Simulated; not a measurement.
# ScO6SbCr2, PBE +U: a self-consistent calculation at fixed positions

Program: an electronic-structure code (development build), plane waves with its own PAW datasets. The cell is a known structure type with other elements put in, at an estimated volume. It was generated, and needn't be a real material.

## Input

Lengths are in Å, energies in eV and positions fractional. Keys for the starting density, mixing and convergence are left out.

```yaml
crystal:
  lattice:
    - [0.0, 3.722685, 3.722685]
    - [3.722685, 0.0, 3.722685]
    - [3.722685, 3.722685, 0.0]
  atoms:
    - { symbol: Sc, position: [0.5, 0.5, 0.5] }
    - { symbol: O, position: [0.765, 0.235, 0.235] }
    - { symbol: O, position: [0.235, 0.765, 0.235] }
    - { symbol: O, position: [0.235, 0.765, 0.765] }
    - { symbol: O, position: [0.765, 0.235, 0.765] }
    - { symbol: O, position: [0.235, 0.235, 0.765] }
    - { symbol: O, position: [0.765, 0.765, 0.235] }
    - { symbol: Sb, position: [0.0, 0.0, 0.0] }
    - { symbol: Cr, position: [0.25, 0.25, 0.25], spin: 3.0 }
    - { symbol: Cr, position: [0.75, 0.75, 0.75], spin: -3.0 }
kpoints:
  mp_grid: { grid: [4, 4, 4], shift: [0.0, 0.0, 0.0] }
magnetization:
  spin_polarized: true
scf:
  occupations: { method: fermi_dirac }
hamiltonian:
  pseudopotentials: { kind: paw }
  xc: pbe
  hubbard:
    projectors: all-electron-ortho-atomic
    sites:
      - { species: Cr, l: d, u_eff: 4.84 }
      - { species: O, l: p, u_eff: 0.0 }
    v: [{ species: [Cr, O], l: [d, p], v: 1.41, r_cut: 3.162 }]
basis:
  ecutwfc: 420
```

## Result

- Free energy: -18771.5657 eV per cell, -1877.1566 eV per atom (its zero depends on the PAW datasets)
- Energy extrapolated to zero smearing: -18771.5654 eV per cell
- Valence electrons: 90
- k-points at the start of the run: 36 (the crystal's symmetry wasn't imposed)
- Spin: collinear
- Total spin moment of the cell: about 0.0 μB

Electrons near each atom are the smooth valence density's integral over a sphere (radii in Å: Sc 1.40, O 0.95, Sb 1.40, Cr 1.40). The spheres may overlap, only waves up to 11 Å⁻¹ are summed, and the values aren't ionic charges. The spin moments are the program's own, from other spheres that don't overlap.

| Atom | Electrons | Spin moment, μB |
|---|---|---|
| Sc 1 | 10.94 | 0.00 |
| O 2 | 5.96 | 0.00 |
| O 3 | 5.96 | 0.00 |
| O 4 | 5.96 | 0.00 |
| O 5 | 5.96 | 0.00 |
| O 6 | 5.96 | 0.00 |
| O 7 | 5.96 | 0.00 |
| Sb 8 | 17.03 | 0.00 |
| Cr 9 | 12.55 | 3.65 |
| Cr 10 | 12.55 | -3.65 |

Long-wave Fourier components of the smooth valence density, as its integral over the cell times exp(-iG·r), in electrons:

| h k l | d, Å | Re | Im |
|---|---|---|---|
| 0 0 1 | 4.299 | 5.93 | 0.00 |
| 0 1 0 | 4.299 | 5.94 | 0.00 |
| 1 0 0 | 4.299 | 5.94 | 0.00 |
| 1 1 1 | 4.299 | 5.94 | 0.00 |
| 0 1 1 | 3.723 | 7.09 | 0.00 |
| 1 0 1 | 3.723 | 7.10 | 0.00 |
| 1 1 0 | 3.723 | 7.09 | 0.00 |
| 0 1 -1 | 2.632 | 22.7 | 0.00 |
| 1 0 -1 | 2.632 | 22.7 | 0.00 |
| 1 1 2 | 2.632 | 22.7 | 0.00 |
| 1 2 1 | 2.632 | 22.4 | 0.00 |
| 1 -1 0 | 2.632 | 22.4 | 0.00 |
| 2 1 1 | 2.632 | 22.4 | 0.00 |
| 0 1 2 | 2.245 | 1.41 | 0.00 |

This state isn't known to be the ground state.
